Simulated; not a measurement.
# Fe3O7ClPb4F, a composed functional +U: a self-consistent calculation at fixed positions

Program: an electronic-structure code (development build), plane waves with its own PAW datasets. The cell is a crystal's, with a point defect. It was generated, and needn't be a real material.

## Input

Lengths are in Å, energies in eV and positions fractional. Keys for the starting density, mixing and convergence are left out.

```yaml
crystal:
  lattice:
    - [3.864331, 0.053907, -0.006444]
    - [0.053907, 3.873773, 0.028679]
    - [-0.025198, 0.112137, 15.502019]
  atoms:
    - { symbol: Fe, position: [0.982397, 0.011917, 0.495228] }
    - { symbol: O, position: [0.028669, 0.486281, 0.504229] }
    - { symbol: O, position: [0.469694, 0.037807, 0.498378] }
    - { symbol: Cl, position: [0.982728, 0.976411, 0.016789] }
    - { symbol: Pb, position: [0.50854, 0.49374, 0.126054] }
    - { symbol: Pb, position: [0.493409, 0.509616, 0.874265] }
    - { symbol: Pb, position: [0.482381, 0.483614, 0.383061] }
    - { symbol: Pb, position: [0.539446, 0.494289, 0.611665] }
    - { symbol: Fe, position: [0.960387, 0.985811, 0.227077] }
    - { symbol: Fe, position: [0.015787, 0.020776, 0.756463] }
    - { symbol: O, position: [0.005425, 0.991501, 0.368395] }
    - { symbol: O, position: [0.972613, 0.979056, 0.631911] }
    - { symbol: O, position: [0.993932, 0.525612, 0.212551] }
    - { symbol: O, position: [0.483817, 0.99292, 0.208974] }
    - { symbol: F, position: [0.972462, 0.446584, 0.793467] }
    - { symbol: O, position: [0.478631, 0.030514, 0.789085] }
kpoints:
  mp_grid: { grid: [5, 5, 2], shift: [0.5, 0.0, 0.0] }
magnetization:
  spin_polarized: false
scf:
  occupations: { method: gaussian, width: 0.0209 }
  lower_state_search: "off"
hamiltonian:
  pseudopotentials: { kind: paw }
  xc: { exchange: { pbe: 0.8, slater: 0.2 }, correlation: pbe }
  hubbard: { projectors: atomic, sites: [{ species: Fe, l: d, u_eff: 4.93 }] }
basis:
  ecutwfc: 420
```

## Result

- Free energy: -66492.6582 eV per cell, -4155.7911 eV per atom (its zero depends on the PAW datasets)
- Energy extrapolated to zero smearing: -66492.6554 eV per cell
- Valence electrons: 160
- k-points at the start of the run: 26
- Spin: not polarised

Electrons near each atom are the smooth valence density's integral over a sphere (radii in Å: Fe 1.40, O 0.95, Cl 1.28, Pb 1.40, F 0.96). The spheres may overlap, only waves up to 11 Å⁻¹ are summed, and the values aren't ionic charges.

| Atom | Electrons |
|---|---|
| Fe 1 | 16.57 |
| O 2 | 5.64 |
| O 3 | 5.64 |
| Cl 4 | 6.16 |
| Pb 5 | 12.00 |
| Pb 6 | 11.94 |
| Pb 7 | 11.78 |
| Pb 8 | 11.82 |
| Fe 9 | 16.29 |
| Fe 10 | 16.46 |
| O 11 | 5.52 |
| O 12 | 5.57 |
| O 13 | 5.68 |
| O 14 | 5.67 |
| F 15 | 6.81 |
| O 16 | 5.67 |

Eigenvalues of the Hubbard occupation matrices (for one spin):

- Fe 1 3d: 0.35 0.38 0.88 0.91 0.96
- Fe 9 3d: 0.21 0.38 0.90 0.97 0.97
- Fe 10 3d: 0.21 0.29 0.97 0.98 0.99

Long-wave Fourier components of the smooth valence density, as its integral over the cell times exp(-iG·r), in electrons:

| h k l | d, Å | Re | Im |
|---|---|---|---|
| 0 0 1 | 15.501 | -21.2 | -0.43 |
| 0 0 2 | 7.750 | -15.5 | -2.91 |
| 0 0 3 | 5.167 | -37.6 | -3.66 |
| 0 0 4 | 3.875 | 15.4 | 2.03 |
| 0 1 0 | 3.872 | 15.3 | -4.48 |
| 1 0 0 | 3.863 | 16.7 | 3.99 |
| 0 1 1 | 3.770 | -6.52 | 1.96 |
| 1 0 -1 | 3.752 | -13.3 | -0.82 |
| 1 0 1 | 3.745 | -10.2 | 0.85 |
| 0 1 -1 | 3.744 | -17.1 | 4.54 |
| 0 1 2 | 3.485 | -7.59 | -2.90 |
| 1 0 -2 | 3.462 | -16.1 | 0.70 |
| 1 0 2 | 3.453 | -5.57 | -3.70 |
| 0 1 -2 | 3.444 | -12.7 | 3.02 |

This state isn't known to be the ground state.
